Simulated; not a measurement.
# Cl4Si2H8Pd2, r2SCAN +U: a self-consistent calculation at fixed positions

Program: an electronic-structure code (development build), plane waves with its own PAW datasets. The cell is a known structure type with other elements put in, at an estimated volume. It was generated, and needn't be a real material.

## Input

Lengths are in Å, energies in eV and positions fractional. Keys for the starting density, mixing and convergence are left out.

```yaml
crystal:
  lattice:
    - [6.08468357, 0.0, 0.0]
    - [-2.93522961, 5.862539, 0.0]
    - [-0.88490955, -2.70183831, 7.85612013]
  atoms:
    - { symbol: Cl, position: [0.96486, 0.8448, 0.16215] }
    - { symbol: Cl, position: [0.03514, 0.1552, 0.83785] }
    - { symbol: Cl, position: [0.46946, 0.67963, 0.34287] }
    - { symbol: Cl, position: [0.53054, 0.32037, 0.65713] }
    - { symbol: Si, position: [0.78179, 0.62852, 0.30722] }
    - { symbol: Si, position: [0.21821, 0.37148, 0.69278] }
    - { symbol: H, position: [0.944, 0.72, 0.464] }
    - { symbol: H, position: [0.056, 0.28, 0.536] }
    - { symbol: Pd, position: [0.6746, 0.3026, 0.1909] }
    - { symbol: Pd, position: [0.3254, 0.6974, 0.8091] }
    - { symbol: H, position: [0.548686, 0.243253, 0.064647] }
    - { symbol: H, position: [0.451314, 0.756747, 0.935353] }
    - { symbol: H, position: [0.572351, 0.192537, 0.266917] }
    - { symbol: H, position: [0.427649, 0.807463, 0.733083] }
    - { symbol: H, position: [0.840411, 0.284307, 0.166392] }
    - { symbol: H, position: [0.159589, 0.715693, 0.833608] }
kpoints:
  mp_grid: { grid: [4, 3, 3], shift: [0.5, 0.5, 0.5] }
magnetization:
  spin_polarized: false
scf:
  occupations: { method: fermi_dirac, width: 0.0798 }
  lower_state_search: "off"
hamiltonian:
  pseudopotentials: { kind: paw }
  xc: r2scan
  hubbard:
    projectors: all-electron-ortho-atomic
    sites: [{ species: Pd, l: d, u_eff: 2.76 }]
basis:
  ecutwfc: 500
```

## Result

- Free energy: -19677.8351 eV per cell, -1229.8647 eV per atom (its zero depends on the PAW datasets)
- Energy extrapolated to zero smearing: -19677.7408 eV per cell
- Valence electrons: 80
- k-points at the start of the run: 18
- Spin: not polarised

Electrons near each atom are the smooth valence density's integral over a sphere (radii in Å: Cl 1.28, Si 1.40, H 0.66, Pd 1.40). The spheres may overlap, only waves up to 11 Å⁻¹ are summed, and the values aren't ionic charges.

| Atom | Electrons |
|---|---|
| Cl 1 | 6.24 |
| Cl 2 | 6.24 |
| Cl 3 | 6.25 |
| Cl 4 | 6.25 |
| Si 5 | 5.23 |
| Si 6 | 5.23 |
| H 7 | 0.80 |
| H 8 | 0.80 |
| Pd 9 | 19.19 |
| Pd 10 | 19.19 |
| H 11 | 1.54 |
| H 12 | 1.54 |
| H 13 | 1.53 |
| H 14 | 1.53 |
| H 15 | 1.53 |
| H 16 | 1.53 |

Eigenvalues of the Hubbard occupation matrices (for one spin):

- Pd 9 4d: 0.84 0.87 0.92 0.98 0.98
- Pd 10 4d: 0.84 0.87 0.92 0.98 0.98

Long-wave Fourier components of the smooth valence density, as its integral over the cell times exp(-iG·r), in electrons:

| h k l | d, Å | Re | Im |
|---|---|---|---|
| 0 0 1 | 7.856 | 10.1 | 0.00 |
| 0 1 0 | 5.544 | -12.2 | 0.00 |
| 0 1 -1 | 5.439 | 14.4 | 0.00 |
| 1 -1 0 | 5.349 | -10.7 | 0.00 |
| 1 0 0 | 5.272 | -13.7 | 0.00 |
| 1 0 -1 | 4.984 | -28.2 | 0.00 |
| 1 -1 1 | 4.558 | -29.5 | 0.00 |
| 1 -1 -1 | 4.297 | 14.5 | 0.00 |
| 0 1 1 | 3.963 | -8.20 | 0.00 |
| 1 0 1 | 3.950 | 31.1 | 0.00 |
| 0 0 2 | 3.928 | -30.3 | 0.00 |
| 0 1 -2 | 3.850 | 29.4 | 0.00 |
| 1 0 -2 | 3.605 | -8.82 | 0.00 |
| 1 1 -1 | 3.307 | 5.91 | 0.00 |

This state isn't known to be the ground state.
